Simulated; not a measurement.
# HoClO4Bi2, a composed functional: a self-consistent calculation at fixed positions

Program: an electronic-structure code (development build), plane waves with its own PAW datasets. The cell is strained, with displaced atoms. It was generated, and needn't be a real material. It carries a charge of -1 e.

## Input

Lengths are in Å, energies in eV and positions fractional. Keys for the starting density, mixing and convergence are left out.

```yaml
crystal:
  lattice:
    - [3.833761, 0.015924, -0.020923]
    - [0.015924, 3.761175, 0.005152]
    - [-0.048294, 0.011893, 8.862443]
  atoms:
    - { symbol: Ho, position: [0.973067, 0.925664, 0.003286] }
    - { symbol: Cl, position: [0.996112, 0.982924, 0.520405] }
    - { symbol: O, position: [0.473366, 0.031649, 0.831471] }
    - { symbol: O, position: [0.009166, 0.452952, 0.825183] }
    - { symbol: O, position: [0.469448, 0.031415, 0.145914] }
    - { symbol: O, position: [0.990008, 0.490508, 0.144115] }
    - { symbol: Bi, position: [0.486243, 0.496127, 0.731809] }
    - { symbol: Bi, position: [0.472469, 0.486186, 0.278848] }
kpoints:
  mp_grid: { grid: [5, 5, 2], shift: [0.0, 0.5, 0.0] }
magnetization:
  spin_polarized: false
scf:
  occupations: { method: gaussian, width: 0.0516 }
  lower_state_search: "off"
hamiltonian:
  pseudopotentials: { kind: paw }
  xc: { exchange: { rpbe: 0.3, b88: 0.7 }, correlation: lyp }
total_charge: -1
basis:
  ecutwfc: 420
```

## Result

- Free energy: -39519.0013 eV per cell, -4939.8752 eV per atom (its zero depends on the PAW datasets)
- Energy extrapolated to zero smearing: -39518.9748 eV per cell
- Valence electrons: 83
- k-points at the start of the run: 26
- Spin: not polarised

Electrons near each atom are the smooth valence density's integral over a sphere (radii in Å: Ho 1.40, Cl 1.28, O 0.95, Bi 1.40). The spheres may overlap, only waves up to 11 Å⁻¹ are summed, and the values aren't ionic charges.

| Atom | Electrons |
|---|---|
| Ho 1 | 19.30 |
| Cl 2 | 6.29 |
| O 3 | 5.86 |
| O 4 | 5.84 |
| O 5 | 5.78 |
| O 6 | 5.80 |
| Bi 7 | 13.28 |
| Bi 8 | 12.91 |

Long-wave Fourier components of the smooth valence density, as the integral over the cell of the density times exp(-iG·r), in electrons:

| h k l | d, Å | Re | Im |
|---|---|---|---|
| 0 0 1 | 8.862 | 21.9 | 1.68 |
| 0 0 2 | 4.431 | -7.22 | -2.15 |
| 1 0 0 | 3.833 | 1.08 | -1.52 |
| 0 1 0 | 3.761 | -0.62 | 2.70 |
| 1 0 -1 | 3.533 | 13.6 | 1.73 |
| 1 0 1 | 3.505 | 13.0 | 2.05 |
| 0 1 1 | 3.466 | 12.7 | 4.69 |
| 0 1 -1 | 3.459 | 11.4 | 4.32 |
| 0 0 3 | 2.954 | -0.34 | -4.64 |
| 1 0 -2 | 2.915 | 29.9 | 7.39 |
| 1 0 2 | 2.884 | 31.1 | 2.32 |
| 0 1 2 | 2.871 | 30.7 | 6.69 |
| 0 1 -2 | 2.864 | 28.2 | 10.3 |
| 1 1 0 | 2.696 | 10.1 | 9.05 |

A later search on this cell and these settings reached a state 1.3 meV per atom lower, so the state above isn't the ground state. Spin polarisation was switched off, and a magnetic state may lie much lower.
